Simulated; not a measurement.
# Lu4I4O4, PBE: a self-consistent calculation at fixed positions

Program: an electronic-structure code (development build), plane waves with its own PAW datasets. The cell is strained, with displaced atoms. It was generated, and needn't be a real material.

## Input

Lengths are in Å, energies in eV and positions fractional. Keys for the starting density, mixing and convergence are left out.

```yaml
crystal:
  lattice:
    - [7.631471, -0.011593, 0.258143]
    - [-0.005797, 3.703533, -0.099655]
    - [0.307383, -0.237328, 8.897093]
  atoms:
    - { symbol: Lu, position: [0.376352, 0.736367, 0.380555] }
    - { symbol: Lu, position: [0.868141, 0.742699, 0.393859] }
    - { symbol: Lu, position: [0.123261, 0.292034, 0.613878] }
    - { symbol: Lu, position: [0.614294, 0.246869, 0.612933] }
    - { symbol: I, position: [0.121482, 0.254212, 0.169603] }
    - { symbol: I, position: [0.614334, 0.254715, 0.185965] }
    - { symbol: I, position: [0.374018, 0.78326, 0.828887] }
    - { symbol: I, position: [0.889515, 0.746434, 0.83864] }
    - { symbol: O, position: [0.388625, 0.230116, 0.492502] }
    - { symbol: O, position: [0.861451, 0.226098, 0.500096] }
    - { symbol: O, position: [0.11885, 0.761824, 0.495786] }
    - { symbol: O, position: [0.62741, 0.726805, 0.483852] }
kpoints:
  mp_grid: { grid: [3, 5, 2], shift: [0.5, 0.0, 0.0] }
magnetization:
  spin_polarized: false
scf:
  occupations: { method: fermi_dirac }
  lower_state_search: "off"
hamiltonian:
  pseudopotentials: { kind: paw }
  xc: pbe
basis:
  ecutwfc: 420
```

## Result

- Free energy: -91270.4103 eV per cell, -7605.8675 eV per atom (its zero depends on the PAW datasets)
- Energy extrapolated to zero smearing: -91270.4103 eV per cell
- Valence electrons: 192
- k-points at the start of the run: 16
- Spin: not polarised

Electrons near each atom are the smooth valence density's integral over a sphere (radii in Å: Lu 1.40, I 1.40, O 0.95). The spheres may overlap, only waves up to 11 Å⁻¹ are summed, and the values aren't ionic charges.

| Atom | Electrons |
|---|---|
| Lu 1 | 23.28 |
| Lu 2 | 23.54 |
| Lu 3 | 23.11 |
| Lu 4 | 23.27 |
| I 5 | 15.18 |
| I 6 | 15.22 |
| I 7 | 15.17 |
| I 8 | 15.16 |
| O 9 | 5.87 |
| O 10 | 5.88 |
| O 11 | 5.85 |
| O 12 | 5.89 |

Long-wave Fourier components of the smooth valence density, as its integral over the cell times exp(-iG·r), in electrons:

| h k l | d, Å | Re | Im |
|---|---|---|---|
| 0 0 1 | 8.872 | -65.0 | -1.97 |
| 1 0 0 | 7.618 | -1.66 | -0.80 |
| 1 0 1 | 5.985 | 4.33 | 0.06 |
| 1 0 -1 | 5.594 | 1.27 | -5.70 |
| 0 0 2 | 4.436 | 4.42 | 3.89 |
| 1 0 2 | 3.953 | 1.21 | 2.70 |
| 2 0 0 | 3.809 | 6.22 | -0.10 |
| 1 0 -2 | 3.725 | 6.13 | 4.25 |
| 0 1 0 | 3.700 | -4.62 | 0.36 |
| 2 0 1 | 3.590 | 8.15 | 3.80 |
| 0 1 -1 | 3.481 | -3.38 | -0.38 |
| 2 0 -1 | 3.417 | -7.50 | -1.12 |
| 0 1 1 | 3.352 | 13.3 | 1.89 |
| 1 -1 0 | 3.328 | -3.81 | -0.92 |

This state isn't known to be the ground state.
